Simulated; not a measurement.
# Sb2Br6, PBE: a self-consistent calculation at fixed positions

Program: an electronic-structure code (development build), plane waves with its own PAW datasets. The cell is a known structure type with other elements put in, then strained and with its atoms displaced. It was generated, and needn't be a real material.

## Input

Lengths are in Å, energies in eV and positions fractional. Keys for the starting density, mixing and convergence are left out.

```yaml
crystal:
  lattice:
    - [3.134193, 4.736463, 0.022749]
    - [3.214771, -4.78993, 0.005093]
    - [-0.040835, -0.017183, -9.15021]
  atoms:
    - { symbol: Sb, position: [0.200785, 0.781963, 0.748924] }
    - { symbol: Sb, position: [0.792602, 0.225238, 0.255307] }
    - { symbol: Br, position: [0.600095, 0.713045, 0.750157] }
    - { symbol: Br, position: [0.698218, 0.590093, 0.25783] }
    - { symbol: Br, position: [0.038193, 0.440706, 0.931561] }
    - { symbol: Br, position: [0.024502, 0.437682, 0.567873] }
    - { symbol: Br, position: [0.444962, 0.036549, 0.066833] }
    - { symbol: Br, position: [0.447474, 0.036254, 0.429886] }
kpoints:
  mp_grid: { grid: [4, 4, 2], shift: [0.0, 0.5, 0.5] }
magnetization:
  spin_polarized: false
scf:
  occupations: { method: cold, width: 0.0527 }
  lower_state_search: "off"
hamiltonian:
  pseudopotentials: { kind: paw }
  xc: pbe
basis:
  ecutwfc: 420
```

## Result

- Free energy: -29671.2391 eV per cell, -3708.9049 eV per atom (its zero depends on the PAW datasets)
- Energy extrapolated to zero smearing: -29671.2391 eV per cell
- Valence electrons: 72
- k-points at the start of the run: 16
- Spin: not polarised

Electrons near each atom are the smooth valence density's integral over a sphere (radii in Å: Sb 1.40, Br 1.40). The spheres may overlap, only waves up to 11 Å⁻¹ are summed, and the values aren't ionic charges.

| Atom | Electrons |
|---|---|
| Sb 1 | 13.05 |
| Sb 2 | 13.12 |
| Br 3 | 6.14 |
| Br 4 | 6.18 |
| Br 5 | 6.12 |
| Br 6 | 6.13 |
| Br 7 | 6.11 |
| Br 8 | 6.15 |

Long-wave Fourier components of the smooth valence density, as its integral over the cell times exp(-iG·r), in electrons:

| h k l | d, Å | Re | Im |
|---|---|---|---|
| 0 0 1 | 9.150 | -0.80 | -0.01 |
| 0 1 0 | 5.324 | -1.02 | 1.53 |
| 1 0 0 | 5.242 | 1.14 | 2.68 |
| 1 -1 0 | 4.763 | -29.6 | -0.68 |
| 0 1 -1 | 4.612 | 24.0 | 4.42 |
| 0 1 1 | 4.591 | -23.7 | -3.92 |
| 0 0 2 | 4.575 | -19.7 | 1.22 |
| 1 0 -1 | 4.567 | -23.0 | -6.70 |
| 1 0 1 | 4.530 | 22.5 | 4.76 |
| 1 -1 -1 | 4.231 | 0.50 | -0.23 |
| 1 -1 1 | 4.218 | 0.28 | 0.56 |
| 0 1 -2 | 3.479 | -0.17 | -7.86 |
| 1 0 -2 | 3.463 | -0.64 | -7.80 |
| 0 1 2 | 3.461 | 0.95 | -8.16 |

This state isn't known to be the ground state.
